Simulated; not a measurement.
# Cd4Mg3, PBE: a self-consistent calculation at fixed positions

Program: an electronic-structure code (development build), plane waves with its own PAW datasets. The cell is a crystal's, with a point defect. It was generated, and needn't be a real material.

## Input

Lengths are in Å, energies in eV and positions fractional. Keys for the starting density, mixing and convergence are left out.

```yaml
crystal:
  lattice:
    - [5.028815, 3.23956, 0.006623]
    - [-5.029087, 3.23998, -0.028121]
    - [0.018316, -0.017577, 5.325789]
  atoms:
    - { symbol: Cd, position: [0.616041, 0.353722, 0.175516] }
    - { symbol: Cd, position: [0.134414, 0.881571, 0.196591] }
    - { symbol: Cd, position: [0.907684, 0.153659, 0.812855] }
    - { symbol: Cd, position: [0.381132, 0.630882, 0.828915] }
    - { symbol: Mg, position: [0.870798, 0.607932, 0.71116] }
    - { symbol: Mg, position: [0.150262, 0.401045, 0.312419] }
    - { symbol: Mg, position: [0.618434, 0.869971, 0.289441] }
kpoints:
  mp_grid: { grid: [4, 4, 4], shift: [0.5, 0.5, 0.5] }
magnetization:
  spin_polarized: false
scf:
  occupations: { method: fermi_dirac }
  lower_state_search: "off"
hamiltonian:
  pseudopotentials: { kind: paw }
  xc: pbe
basis:
  ecutwfc: 420
```

## Result

- Free energy: -38789.4174 eV per cell, -5541.3453 eV per atom (its zero depends on the PAW datasets)
- Energy extrapolated to zero smearing: -38789.3860 eV per cell
- Valence electrons: 110
- k-points at the start of the run: 32
- Spin: not polarised

Electrons near each atom are the smooth valence density's integral over a sphere (radii in Å: Cd 1.40, Mg 1.40). The spheres may overlap, only waves up to 11 Å⁻¹ are summed, and the values aren't ionic charges.

| Atom | Electrons |
|---|---|
| Cd 1 | 18.73 |
| Cd 2 | 18.72 |
| Cd 3 | 18.71 |
| Cd 4 | 18.73 |
| Mg 5 | 8.82 |
| Mg 6 | 8.86 |
| Mg 7 | 8.84 |

Long-wave Fourier components of the smooth valence density, as its integral over the cell times exp(-iG·r), in electrons:

| h k l | d, Å | Re | Im |
|---|---|---|---|
| 0 1 0 | 5.447 | -7.55 | 3.08 |
| 1 0 0 | 5.447 | 5.01 | 1.40 |
| 0 0 1 | 5.326 | 21.0 | -8.57 |
| 1 -1 0 | 5.029 | -1.99 | 8.55 |
| 0 1 -1 | 3.826 | 3.16 | 6.25 |
| 1 0 -1 | 3.811 | 2.61 | -10.2 |
| 1 0 1 | 3.804 | -10.3 | 7.92 |
| 0 1 1 | 3.790 | -2.21 | -11.0 |
| 1 -1 1 | 3.669 | -33.3 | -0.54 |
| 1 -1 -1 | 3.644 | 32.6 | -2.88 |
| 1 1 0 | 3.240 | 33.7 | -4.32 |
| 1 -2 0 | 2.978 | -1.90 | 1.21 |
| 2 -1 0 | 2.978 | 7.12 | -4.14 |
| 1 1 -1 | 2.776 | 17.5 | -6.98 |

This state isn't known to be the ground state.
